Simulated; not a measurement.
# Pd2Mg4, a composed functional: a self-consistent calculation at fixed positions

Program: an electronic-structure code (development build), plane waves with its own PAW datasets. The cell is a known structure type with other elements put in, at an estimated volume. It was generated, and needn't be a real material.

## Input

Lengths are in Å, energies in eV and positions fractional. Keys for the starting density, mixing and convergence are left out.

```yaml
crystal:
  lattice:
    - [5.36761275, 0.0, 0.0]
    - [0.0, 5.36761275, 0.0]
    - [0.0, 0.0, 3.67046787]
  atoms:
    - { symbol: Pd, position: [0.0, 0.0, 0.0] }
    - { symbol: Pd, position: [0.5, 0.5, 0.5] }
    - { symbol: Mg, position: [0.31, 0.31, 0.0] }
    - { symbol: Mg, position: [0.19, 0.81, 0.5] }
    - { symbol: Mg, position: [0.69, 0.69, 0.0] }
    - { symbol: Mg, position: [0.81, 0.19, 0.5] }
kpoints:
  mp_grid: { grid: [4, 4, 5], shift: [0.5, 0.5, 0.5] }
magnetization:
  spin_polarized: false
scf:
  occupations: { method: fermi_dirac, width: 0.0115 }
  lower_state_search: "off"
hamiltonian:
  pseudopotentials: { kind: paw }
  xc: { exchange: r2scan, correlation: pbe }
basis:
  ecutwfc: 500
```

## Result

- Free energy: -21674.4098 eV per cell, -3612.4016 eV per atom (its zero depends on the PAW datasets)
- Energy extrapolated to zero smearing: -21674.4080 eV per cell
- Valence electrons: 76
- k-points at the start of the run: 9
- Spin: not polarised

Electrons near each atom are the smooth valence density's integral over a sphere (radii in Å: Pd 1.40, Mg 1.40). The spheres may overlap, only waves up to 11 Å⁻¹ are summed, and the values aren't ionic charges.

| Atom | Electrons |
|---|---|
| Pd 1 | 17.81 |
| Pd 2 | 17.81 |
| Mg 3 | 9.47 |
| Mg 4 | 9.47 |
| Mg 5 | 9.47 |
| Mg 6 | 9.47 |

Long-wave Fourier components of the smooth valence density, as its integral over the cell times exp(-iG·r), in electrons:

| h k l | d, Å | Re | Im |
|---|---|---|---|
| 1 1 0 | 3.796 | 31.7 | 0.00 |
| 1 -1 0 | 3.796 | 31.7 | 0.00 |
| 0 1 1 | 3.030 | 13.1 | 0.00 |
| 0 1 -1 | 3.030 | 13.1 | 0.00 |
| 1 0 1 | 3.030 | 13.1 | 0.00 |
| 1 0 -1 | 3.030 | 13.1 | 0.00 |
| 0 2 0 | 2.684 | 1.57 | 0.00 |
| 2 0 0 | 2.684 | 1.57 | 0.00 |
| 1 1 1 | 2.639 | -23.0 | 0.00 |
| 1 1 -1 | 2.639 | -23.0 | 0.00 |
| 1 -1 1 | 2.639 | 23.0 | 0.00 |
| 1 -1 -1 | 2.639 | 23.0 | 0.00 |
| 1 2 0 | 2.401 | 16.1 | 0.00 |
| 1 -2 0 | 2.401 | -16.1 | 0.00 |

This state isn't known to be the ground state.
